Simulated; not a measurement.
# Ir4Cm2, r2SCAN: a self-consistent calculation at fixed positions

Program: an electronic-structure code (development build), plane waves with its own PAW datasets. The cell matches entry 1524325 of the Crystallography Open Database, at 1.036 times its volume per atom.

## Input

Lengths are in Å, energies in eV and positions fractional. Keys for the starting density, mixing and convergence are left out.

```yaml
crystal:
  lattice:
    - [0.0, 3.825826, 3.825826]
    - [3.825826, 0.0, 3.825826]
    - [3.825826, 3.825826, 0.0]
  atoms:
    - { symbol: Ir, position: [0.625, 0.625, 0.625] }
    - { symbol: Ir, position: [0.125, 0.625, 0.625] }
    - { symbol: Ir, position: [0.625, 0.625, 0.125] }
    - { symbol: Ir, position: [0.625, 0.125, 0.625] }
    - { symbol: Cm, position: [0.0, 0.0, 0.0] }
    - { symbol: Cm, position: [0.25, 0.25, 0.25] }
kpoints:
  mp_grid: { grid: [4, 4, 4], shift: [0.0, 0.0, 0.0] }
magnetization:
  spin_polarized: false
scf:
  occupations: { method: fermi_dirac, width: 0.016 }
  lower_state_search: standard
hamiltonian:
  pseudopotentials: { kind: paw }
  xc: r2scan
basis:
  ecutwfc: 500
```

## Result

- Free energy: -80187.2402 eV per cell, -13364.5400 eV per atom (its zero depends on the PAW datasets)
- Energy extrapolated to zero smearing: -80187.2352 eV per cell
- Valence electrons: 104
- k-points at the start of the run: 36 (the crystal's symmetry wasn't imposed)
- Spin: not polarised

Electrons near each atom are the smooth valence density's integral over a sphere (radii in Å: Ir 1.40, Cm 1.40). The spheres may overlap, only waves up to 11 Å⁻¹ are summed, and the values aren't ionic charges.

| Atom | Electrons |
|---|---|
| Ir 1 | 16.07 |
| Ir 2 | 16.07 |
| Ir 3 | 16.07 |
| Ir 4 | 16.07 |
| Cm 5 | 15.52 |
| Cm 6 | 15.52 |

Long-wave Fourier components of the smooth valence density, as its integral over the cell times exp(-iG·r), in electrons:

| h k l | d, Å | Re | Im |
|---|---|---|---|
| 0 0 1 | 4.418 | -5.54 | 5.54 |
| 0 1 0 | 4.418 | -5.54 | 5.54 |
| 1 0 0 | 4.418 | -5.54 | 5.54 |
| 1 1 1 | 4.418 | -5.54 | -5.54 |
| 0 1 -1 | 2.705 | 16.9 | 0.00 |
| 1 0 -1 | 2.705 | 16.9 | 0.00 |
| 1 1 2 | 2.705 | 16.9 | 0.00 |
| 1 2 1 | 2.705 | 16.9 | 0.00 |
| 1 -1 0 | 2.705 | 16.9 | 0.00 |
| 2 1 1 | 2.705 | 16.9 | 0.00 |
| 0 1 2 | 2.307 | 17.1 | 17.1 |
| 0 2 1 | 2.307 | 17.1 | 17.1 |
| 1 0 2 | 2.307 | 17.1 | 17.1 |
| 1 1 -1 | 2.307 | 17.1 | -17.1 |

This state isn't known to be the ground state.
